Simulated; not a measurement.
# K3CsMo2Cl12, r2SCAN: a self-consistent calculation at fixed positions

Program: an electronic-structure code (development build), plane waves with its own PAW datasets. The cell is a crystal's, with a point defect. It was generated, and needn't be a real material.

## Input

Lengths are in Å, energies in eV and positions fractional. Keys for the starting density, mixing and convergence are left out.

```yaml
crystal:
  lattice:
    - [-5.025741, -0.064934, 4.934703]
    - [4.851475, 0.016724, 4.760437]
    - [0.081658, 10.048976, -0.04821]
  atoms:
    - { symbol: K, position: [0.99256, 0.496502, 0.254372] }
    - { symbol: K, position: [0.501005, 0.999225, 0.749908] }
    - { symbol: K, position: [0.003793, 0.498656, 0.751113] }
    - { symbol: Cs, position: [0.506374, 0.998557, 0.251954] }
    - { symbol: Mo, position: [0.003318, 0.999794, 0.993823] }
    - { symbol: Mo, position: [0.50248, 0.500931, 0.494329] }
    - { symbol: Cl, position: [0.995396, 0.992015, 0.227891] }
    - { symbol: Cl, position: [0.505502, 0.501571, 0.727014] }
    - { symbol: Cl, position: [0.235098, 0.761504, 0.001939] }
    - { symbol: Cl, position: [0.731368, 0.26665, 0.501751] }
    - { symbol: Cl, position: [0.997894, 0.997523, 0.762824] }
    - { symbol: Cl, position: [0.500415, 0.499925, 0.26909] }
    - { symbol: Cl, position: [0.27184, 0.731385, 0.501896] }
    - { symbol: Cl, position: [0.766244, 0.231028, 0.00337] }
    - { symbol: Cl, position: [0.231229, 0.232964, 0.004064] }
    - { symbol: Cl, position: [0.726024, 0.729466, 0.505083] }
    - { symbol: Cl, position: [0.268158, 0.27378, 0.497211] }
    - { symbol: Cl, position: [0.775782, 0.769305, 0.999895] }
kpoints:
  mp_grid: { grid: [3, 3, 2], shift: [0.0, 0.0, 0.5] }
magnetization:
  spin_polarized: false
scf:
  occupations: { method: fermi_dirac, width: 0.1333 }
  lower_state_search: "off"
hamiltonian:
  pseudopotentials: { kind: paw }
  xc: r2scan
basis:
  ecutwfc: 500
```

## Result

- Free energy: -33278.9785 eV per cell, -1848.8321 eV per atom (its zero depends on the PAW datasets)
- Energy extrapolated to zero smearing: -33278.5438 eV per cell
- Valence electrons: 148
- k-points at the start of the run: 9
- Spin: not polarised

Electrons near each atom are the smooth valence density's integral over a sphere (radii in Å: K 1.40, Cs 1.40, Mo 1.40, Cl 1.28). The spheres may overlap, only waves up to 11 Å⁻¹ are summed, and the values aren't ionic charges.

| Atom | Electrons |
|---|---|
| K 1 | 7.78 |
| K 2 | 7.78 |
| K 3 | 7.78 |
| Cs 4 | 6.70 |
| Mo 5 | 12.97 |
| Mo 6 | 13.12 |
| Cl 7 | 6.30 |
| Cl 8 | 6.30 |
| Cl 9 | 6.30 |
| Cl 10 | 6.32 |
| Cl 11 | 6.29 |
| Cl 12 | 6.33 |
| Cl 13 | 6.32 |
| Cl 14 | 6.30 |
| Cl 15 | 6.34 |
| Cl 16 | 6.38 |
| Cl 17 | 6.34 |
| Cl 18 | 6.35 |

Long-wave Fourier components of the smooth valence density, as its integral over the cell times exp(-iG·r), in electrons:

| h k l | d, Å | Re | Im |
|---|---|---|---|
| 0 0 1 | 10.048 | -0.56 | 0.27 |
| 1 0 0 | 7.041 | 0.36 | 0.87 |
| 0 1 0 | 6.796 | -1.15 | 0.44 |
| 1 0 -1 | 5.816 | 31.4 | -0.37 |
| 1 0 1 | 5.717 | 31.7 | -0.53 |
| 0 1 1 | 5.641 | 30.5 | 1.71 |
| 0 1 -1 | 5.617 | 31.3 | -1.67 |
| 0 0 2 | 5.024 | 17.8 | 0.30 |
| 1 -1 0 | 4.936 | 17.6 | 0.40 |
| 1 1 0 | 4.845 | 17.8 | 0.09 |
| 1 -1 -1 | 4.459 | 0.02 | 0.80 |
| 1 -1 1 | 4.402 | -0.31 | -1.72 |
| 1 1 -1 | 4.380 | -0.18 | 2.02 |
| 1 1 1 | 4.348 | 0.04 | -0.55 |

This state isn't known to be the ground state.
